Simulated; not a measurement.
# S6P2Hg2, a composed functional: a self-consistent calculation at fixed positions

Program: an electronic-structure code (development build), plane waves with its own PAW datasets. The cell is strained, with displaced atoms. It was generated, and needn't be a real material.

## Input

Lengths are in Å, energies in eV and positions fractional. Keys for the starting density, mixing and convergence are left out.

```yaml
crystal:
  lattice:
    - [6.449588, 0.136452, 0.139952]
    - [-3.027248, 5.347739, -0.118576]
    - [-1.883536, -2.040432, 6.626639]
  atoms:
    - { symbol: S, position: [0.080126, 0.357834, 0.190689] }
    - { symbol: S, position: [0.931551, 0.666794, 0.794153] }
    - { symbol: S, position: [0.29345, 0.260701, 0.747625] }
    - { symbol: S, position: [0.713691, 0.747173, 0.242979] }
    - { symbol: S, position: [0.492629, 0.122257, 0.262451] }
    - { symbol: S, position: [0.482145, 0.854159, 0.713958] }
    - { symbol: P, position: [0.441092, 0.439831, 0.318371] }
    - { symbol: P, position: [0.558092, 0.550314, 0.666048] }
    - { symbol: Hg, position: [0.888011, 0.236102, 0.676149] }
    - { symbol: Hg, position: [0.124171, 0.734018, 0.331394] }
kpoints:
  mp_grid: { grid: [4, 4, 3], shift: [0.0, 0.5, 0.0] }
magnetization:
  spin_polarized: false
scf:
  occupations: { method: fermi_dirac, width: 0.0111 }
  lower_state_search: "off"
hamiltonian:
  pseudopotentials: { kind: paw }
  xc: { exchange: { pbe: 0.41, rpw86: 0.59 }, correlation: lyp }
basis:
  ecutwfc: 420
```

## Result

- Free energy: -34692.3427 eV per cell, -3469.2343 eV per atom (its zero depends on the PAW datasets)
- Energy extrapolated to zero smearing: -34692.3427 eV per cell
- Valence electrons: 86
- k-points at the start of the run: 24
- Spin: not polarised

Electrons near each atom are the smooth valence density's integral over a sphere (radii in Å: S 1.32, P 1.39, Hg 1.40). The spheres may overlap, only waves up to 11 Å⁻¹ are summed, and the values aren't ionic charges.

| Atom | Electrons |
|---|---|
| S 1 | 5.56 |
| S 2 | 5.38 |
| S 3 | 5.40 |
| S 4 | 5.30 |
| S 5 | 5.31 |
| S 6 | 5.30 |
| P 7 | 5.12 |
| P 8 | 5.15 |
| Hg 9 | 18.52 |
| Hg 10 | 18.65 |

Long-wave Fourier components of the smooth valence density, as the integral over the cell of the density times exp(-iG·r), in electrons:

| h k l | d, Å | Re | Im |
|---|---|---|---|
| 0 0 1 | 6.646 | -18.5 | 0.22 |
| 1 -1 0 | 5.393 | -14.4 | 2.76 |
| 1 0 0 | 5.303 | 15.1 | -1.91 |
| 0 1 0 | 5.167 | -6.00 | 0.65 |
| 1 0 -1 | 5.139 | 12.0 | -0.45 |
| 0 1 -1 | 4.834 | -21.8 | -3.61 |
| 1 -1 -1 | 4.303 | 24.3 | -3.41 |
| 1 -1 1 | 4.081 | -8.42 | 1.79 |
| 0 1 1 | 3.594 | 20.2 | 1.20 |
| 1 0 1 | 3.569 | -19.4 | 1.89 |
| 1 0 -2 | 3.421 | -21.0 | -0.48 |
| 0 0 2 | 3.323 | -33.7 | -1.17 |
| 0 1 -2 | 3.272 | 23.4 | 2.50 |
| 1 1 -1 | 3.216 | -30.3 | -2.54 |

This state isn't known to be the ground state.
